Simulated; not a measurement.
# ErP, r2SCAN +U with spin-orbit coupling: a self-consistent calculation at fixed positions

Program: an electronic-structure code (development build), plane waves with its own PAW datasets. The cell is a known structure type with other elements put in, at an estimated volume. It was generated, and needn't be a real material.

## Input

Lengths are in Å, energies in eV and positions fractional. Keys for the starting density, mixing and convergence are left out.

```yaml
crystal:
  lattice:
    - [0.0, 2.881924, 2.881924]
    - [2.881924, 0.0, 2.881924]
    - [2.881924, 2.881924, 0.0]
  atoms:
    - { symbol: Er, position: [0.0, 0.0, 0.0], spin: 3, spin_axis: [0.70711, 0.70711, 0.0] }
    - { symbol: P, position: [0.5, 0.5, 0.5] }
kpoints:
  mp_grid: { grid: [5, 5, 5], shift: [0.0, 0.0, 0.0] }
magnetization:
  noncollinear: true
  spin_orbit: true
scf:
  occupations: { method: methfessel_paxton, width: 0.0183 }
hamiltonian:
  pseudopotentials: { kind: paw_fr }
  xc: r2scan
  hubbard:
    projectors: all-electron-ortho-atomic
    sites: [{ species: Er, l: f, u_eff: 3.15 }]
basis:
  ecutwfc: 500
```

## Result

- Free energy: -12840.0101 eV per cell, -6420.0051 eV per atom (its zero depends on the PAW datasets)
- Energy extrapolated to zero smearing: -12840.0101 eV per cell
- Valence electrons: 27
- k-points at the start of the run: 27
- Spin: spinor wavefunctions
- Total spin moment of the cell: about (2.1, 2.1, 0.0) μB

Electrons near each atom are the smooth valence density's integral over a sphere (radii in Å: Er 1.40, P 1.39). The spheres may overlap, only waves up to 11 Å⁻¹ are summed, and the values aren't ionic charges. The spin moments are the program's own, under a smooth weight round each atom that overlaps its neighbours', so an atom can show some of a neighbour's spin and they needn't add up to the total.

| Atom | Electrons | Spin moment (x, y, z), μB |
|---|---|---|
| Er 1 | 19.70 | 2.04, 2.04, 0.00 |
| P 2 | 4.60 | -0.02, -0.02, 0.00 |

Eigenvalues of the Hubbard occupation matrices (spin and orbital together):

- Er 1 4f: 0.00 0.01 0.01 1.00 1.00 1.00 1.00 1.00 1.00 1.00 1.00 1.00 1.00 1.00

Long-wave Fourier components of the smooth valence density, as its integral over the cell times exp(-iG·r), in electrons:

| h k l | d, Å | Re | Im |
|---|---|---|---|
| 0 0 1 | 3.328 | 13.0 | 0.00 |
| 0 1 0 | 3.328 | 13.0 | 0.00 |
| 1 0 0 | 3.328 | 13.0 | 0.00 |
| 1 1 1 | 3.328 | 13.0 | 0.00 |
| 0 1 1 | 2.882 | 15.6 | 0.00 |
| 1 0 1 | 2.882 | 15.6 | 0.00 |
| 1 1 0 | 2.882 | 15.6 | 0.00 |
| 0 1 -1 | 2.038 | 10.6 | 0.00 |
| 1 0 -1 | 2.038 | 10.6 | 0.00 |
| 1 1 2 | 2.038 | 10.6 | 0.00 |
| 1 -1 0 | 2.038 | 10.6 | 0.00 |
| 1 2 1 | 2.038 | 10.6 | 0.00 |
| 2 1 1 | 2.038 | 10.6 | 0.00 |
| 0 1 2 | 1.738 | 8.53 | 0.00 |

This state isn't known to be the ground state. An open f shell has many self-consistent states, and a run often ends in a higher one.
